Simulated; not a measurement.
# Ca2Cr2O8, r2SCAN: a self-consistent calculation at fixed positions

Program: an electronic-structure code (development build), plane waves with its own PAW datasets. The cell is strained, with displaced atoms. It was generated, and needn't be a real material.

## Input

Lengths are in Å, energies in eV and positions fractional. Keys for the starting density, mixing and convergence are left out.

```yaml
crystal:
  lattice:
    - [-3.688911, 3.649433, 3.162404]
    - [3.755835, -3.650503, 3.240158]
    - [3.66748, 3.629073, -3.163628]
  atoms:
    - { symbol: Ca, position: [0.003434, 0.005175, 0.014297] }
    - { symbol: Ca, position: [0.746977, 0.241991, 0.492215] }
    - { symbol: Cr, position: [0.498529, 0.496284, 0.997482] }
    - { symbol: Cr, position: [0.250863, 0.747112, 0.494411] }
    - { symbol: O, position: [0.509949, 0.337491, 0.164991] }
    - { symbol: O, position: [0.080141, 0.4135, 0.324949] }
    - { symbol: O, position: [0.168112, 0.334226, 0.823701] }
    - { symbol: O, position: [0.09287, 0.762236, 0.669271] }
    - { symbol: O, position: [0.227603, 0.906392, 0.328488] }
    - { symbol: O, position: [0.656085, 0.490878, 0.828448] }
    - { symbol: O, position: [0.578737, 0.910405, 0.67355] }
    - { symbol: O, position: [0.664227, 0.837686, 0.172872] }
kpoints:
  mp_grid: { grid: [4, 4, 4], shift: [0.0, 0.5, 0.0] }
magnetization:
  spin_polarized: false
scf:
  occupations: { method: fermi_dirac }
  lower_state_search: "off"
hamiltonian:
  pseudopotentials: { kind: paw }
  xc: r2scan
basis:
  ecutwfc: 500
```

## Result

- Free energy: -14966.4136 eV per cell, -1247.2011 eV per atom (its zero depends on the PAW datasets)
- Energy extrapolated to zero smearing: -14966.4136 eV per cell
- Valence electrons: 96
- k-points at the start of the run: 32
- Spin: not polarised

Electrons near each atom are the smooth valence density's integral over a sphere (radii in Å: Ca 1.40, Cr 1.40, O 0.95). The spheres may overlap, only waves up to 11 Å⁻¹ are summed, and the values aren't ionic charges.

| Atom | Electrons |
|---|---|
| Ca 1 | 8.39 |
| Ca 2 | 8.37 |
| Cr 3 | 17.29 |
| Cr 4 | 17.30 |
| O 5 | 5.80 |
| O 6 | 5.74 |
| O 7 | 5.77 |
| O 8 | 5.73 |
| O 9 | 5.80 |
| O 10 | 5.79 |
| O 11 | 5.78 |
| O 12 | 5.70 |

Long-wave Fourier components of the smooth valence density, as the integral over the cell of the density times exp(-iG·r), in electrons:

| h k l | d, Å | Re | Im |
|---|---|---|---|
| 1 -1 0 | 5.212 | 0.19 | 0.31 |
| 0 0 1 | 5.182 | 0.10 | -1.23 |
| 0 1 0 | 4.898 | -7.05 | 7.01 |
| 0 1 -1 | 4.807 | -7.85 | -7.47 |
| 1 0 0 | 4.806 | -7.41 | -7.83 |
| 1 0 -1 | 4.798 | -8.53 | 9.24 |
| 1 -1 -1 | 3.711 | 42.6 | -1.03 |
| 1 -1 1 | 3.639 | 42.0 | -0.01 |
| 1 1 -1 | 3.201 | -0.54 | 0.85 |
| 1 -2 0 | 2.966 | -11.1 | 11.7 |
| 0 1 1 | 2.954 | -10.8 | -12.1 |
| 1 -2 1 | 2.927 | -10.7 | -10.9 |
| 2 -1 -1 | 2.921 | -10.5 | -10.2 |
| 1 0 1 | 2.916 | -10.6 | 9.13 |

This state isn't known to be the ground state. Spin polarisation was switched off, and a magnetic state may lie much lower.
